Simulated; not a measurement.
# LiPtGa2, PBE: a self-consistent calculation at fixed positions

Program: an electronic-structure code (development build), plane waves with its own PAW datasets. The cell is strained, with displaced atoms. It was generated, and needn't be a real material.

## Input

Lengths are in Å, energies in eV and positions fractional. Keys for the starting density, mixing and convergence are left out.

```yaml
crystal:
  lattice:
    - [0.029663, 2.91943, 2.944493]
    - [3.015584, -0.02268, 2.996836]
    - [3.03572, 2.991909, -0.042815]
  atoms:
    - { symbol: Li, position: [0.982575, 0.009015, 0.992864] }
    - { symbol: Pt, position: [0.501554, 0.481934, 0.504114] }
    - { symbol: Ga, position: [0.235852, 0.242907, 0.264817] }
    - { symbol: Ga, position: [0.751535, 0.741399, 0.761929] }
kpoints:
  mp_grid: { grid: [5, 5, 5], shift: [0.5, 0.5, 0.0] }
magnetization:
  spin_polarized: false
scf:
  occupations: { method: fermi_dirac }
  lower_state_search: "off"
hamiltonian:
  pseudopotentials: { kind: paw }
  xc: pbe
basis:
  ecutwfc: 420
```

## Result

- Free energy: -20295.9261 eV per cell, -5073.9815 eV per atom (its zero depends on the PAW datasets)
- Energy extrapolated to zero smearing: -20295.9049 eV per cell
- Valence electrons: 47
- k-points at the start of the run: 63
- Spin: not polarised

Electrons near each atom are the smooth valence density's integral over a sphere (radii in Å: Li 1.40, Pt 1.40, Ga 1.40). The spheres may overlap, only waves up to 11 Å⁻¹ are summed, and the values aren't ionic charges.

| Atom | Electrons |
|---|---|
| Li 1 | 3.27 |
| Pt 2 | 17.37 |
| Ga 3 | 12.36 |
| Ga 4 | 12.35 |

Long-wave Fourier components of the smooth valence density, as its integral over the cell times exp(-iG·r), in electrons:

| h k l | d, Å | Re | Im |
|---|---|---|---|
| 0 0 1 | 3.505 | -10.5 | 0.43 |
| 0 1 0 | 3.473 | -10.3 | -1.53 |
| 1 1 1 | 3.438 | -10.8 | -0.76 |
| 1 0 0 | 3.392 | -9.12 | 0.39 |
| 0 1 1 | 3.010 | -5.45 | 1.57 |
| 1 1 0 | 2.991 | -5.39 | -0.39 |
| 1 0 1 | 2.966 | -5.44 | 0.72 |
| 0 1 -1 | 2.140 | 22.9 | 2.76 |
| 1 1 2 | 2.131 | 23.0 | -0.57 |
| 1 2 1 | 2.126 | 22.8 | 2.17 |
| 1 0 -1 | 2.118 | 22.7 | 1.99 |
| 1 -1 0 | 2.095 | 22.5 | -0.73 |
| 2 1 1 | 2.073 | 22.3 | 1.39 |
| 0 1 2 | 1.824 | -3.55 | -0.33 |

This state isn't known to be the ground state.
